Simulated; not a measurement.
# Zn2W2O8, PBEsol: a self-consistent calculation at fixed positions

Program: an electronic-structure code (development build), plane waves with its own PAW datasets. The cell is strained, with displaced atoms. It was generated, and needn't be a real material.

## Input

Lengths are in Å, energies in eV and positions fractional. Keys for the starting density, mixing and convergence are left out.

```yaml
crystal:
  lattice:
    - [4.77283327, 0.01160956, -0.00680744]
    - [0.01415082, 5.83384143, -0.00387613]
    - [-0.06246047, -0.00347291, 4.99747879]
  atoms:
    - { symbol: Zn, position: [0.50599991, 0.6822067, 0.24266289] }
    - { symbol: Zn, position: [0.50293909, 0.3143575, 0.77587009] }
    - { symbol: W, position: [0.99736815, 0.17948102, 0.24463748], spin: 1.0 }
    - { symbol: W, position: [0.98799517, 0.79179595, 0.73917005], spin: 1.0 }
    - { symbol: O, position: [0.25484417, 0.38121537, 0.37920644] }
    - { symbol: O, position: [0.7778725, 0.35557342, 0.11913288] }
    - { symbol: O, position: [0.74535834, 0.65056235, 0.61414841] }
    - { symbol: O, position: [0.2519278, 0.62769065, 0.87445702] }
    - { symbol: O, position: [0.20116822, 0.8943762, 0.46640237] }
    - { symbol: O, position: [0.81281854, 0.88160015, 0.01231802] }
    - { symbol: O, position: [0.80766796, 0.11620448, 0.50812384] }
    - { symbol: O, position: [0.18004738, 0.09658216, 0.97391715] }
kpoints:
  mp_grid: { grid: [4, 3, 4], shift: [0.0, 0.0, 0.0] }
magnetization:
  spin_polarized: true
scf:
  occupations: { method: tetrahedron }
hamiltonian:
  pseudopotentials: { kind: paw }
  xc: pbesol
basis:
  ecutwfc: 420
```

## Result

- Free energy: -31557.4110 eV per cell, -2629.7842 eV per atom (its zero depends on the PAW datasets)
- Valence electrons: 100
- k-points at the start of the run: 26
- Spin: collinear, with every site's spin moment under 0.01 μB

Electrons near each atom are the smooth valence density's integral over a sphere (radii in Å: Zn 1.40, W 1.40, O 0.95). The spheres may overlap, only waves up to 11 Å⁻¹ are summed, and the values aren't ionic charges.

| Atom | Electrons |
|---|---|
| Zn 1 | 10.99 |
| Zn 2 | 10.89 |
| W 3 | 15.62 |
| W 4 | 15.53 |
| O 5 | 5.71 |
| O 6 | 6.05 |
| O 7 | 6.12 |
| O 8 | 5.84 |
| O 9 | 5.81 |
| O 10 | 5.94 |
| O 11 | 5.97 |
| O 12 | 5.94 |

Long-wave Fourier components of the smooth valence density, as its integral over the cell times exp(-iG·r), in electrons:

| h k l | d, Å | Re | Im |
|---|---|---|---|
| 0 1 0 | 5.834 | 1.88 | 1.24 |
| 0 0 1 | 4.997 | 1.51 | -0.60 |
| 1 0 0 | 4.772 | 8.96 | 1.19 |
| 0 1 -1 | 3.798 | 8.02 | -0.62 |
| 0 1 1 | 3.793 | -8.99 | -3.12 |
| 1 1 0 | 3.703 | 18.4 | 0.32 |
| 1 -1 0 | 3.685 | 18.9 | 0.96 |
| 1 0 -1 | 3.476 | -0.29 | 0.65 |
| 1 0 1 | 3.428 | -0.86 | -0.47 |
| 1 1 -1 | 2.992 | 28.6 | 1.99 |
| 1 -1 -1 | 2.980 | -26.3 | -0.45 |
| 1 1 1 | 2.959 | -28.2 | -2.52 |
| 1 -1 1 | 2.952 | 29.1 | -0.31 |
| 0 2 0 | 2.917 | -20.5 | -1.87 |

This state isn't known to be the ground state.
